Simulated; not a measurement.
# PdSc, PBE: a self-consistent calculation at fixed positions

Program: an electronic-structure code (development build), plane waves with its own PAW datasets. The cell is a slab in vacuum. It was generated, and needn't be a real material.

## Input

Lengths are in Å, energies in eV and positions fractional. Keys for the starting density, mixing and convergence are left out.

```yaml
crystal:
  lattice:
    - [3.198152, 0.0, 0.0]
    - [-0.082202, -3.336663, 0.0]
    - [0.0, 0.0, 11.052384]
  atoms:
    - { symbol: Pd, position: [0.011951, 0.985982, 0.229234] }
    - { symbol: Sc, position: [0.508737, 0.528774, 0.066347] }
kpoints:
  mp_grid: { grid: [6, 5, 1], shift: [0.0, 0.0, 0.0] }
magnetization:
  spin_polarized: false
scf:
  occupations: { method: gaussian, width: 0.0271 }
  lower_state_search: "off"
hamiltonian:
  pseudopotentials: { kind: paw }
  xc: pbe
basis:
  ecutwfc: 420
```

## Result

- Free energy: -9107.8829 eV per cell, -4553.9414 eV per atom (its zero depends on the PAW datasets)
- Energy extrapolated to zero smearing: -9107.8812 eV per cell
- Valence electrons: 29
- k-points at the start of the run: 16
- Spin: not polarised

Electrons near each atom are the smooth valence density's integral over a sphere (radii in Å: Pd 1.40, Sc 1.40). The spheres may overlap, only waves up to 11 Å⁻¹ are summed, and the values aren't ionic charges.

| Atom | Electrons |
|---|---|
| Pd 1 | 17.05 |
| Sc 2 | 9.35 |

Long-wave Fourier components of the smooth valence density, as its integral over the cell times exp(-iG·r), in electrons:

| h k l | d, Å | Re | Im |
|---|---|---|---|
| 0 0 1 | 11.052 | 11.7 | -21.5 |
| 0 0 2 | 5.526 | -9.22 | -10.8 |
| 0 0 3 | 3.684 | -3.06 | 5.31 |
| 0 1 0 | 3.337 | 5.92 | 2.33 |
| 1 0 0 | 3.197 | 5.74 | -0.56 |
| 0 1 1 | 3.194 | -2.61 | -8.15 |
| 0 1 -1 | 3.194 | -5.74 | 10.6 |
| 1 0 1 | 3.071 | -4.82 | -8.90 |
| 1 0 -1 | 3.071 | -3.35 | 9.29 |
| 0 1 2 | 2.856 | -13.6 | 1.20 |
| 0 1 -2 | 2.856 | -15.7 | -1.69 |
| 1 0 2 | 2.767 | -14.3 | 2.46 |
| 1 0 -2 | 2.767 | -14.3 | -0.47 |
| 0 0 4 | 2.763 | 8.72 | -0.33 |

This state isn't known to be the ground state.
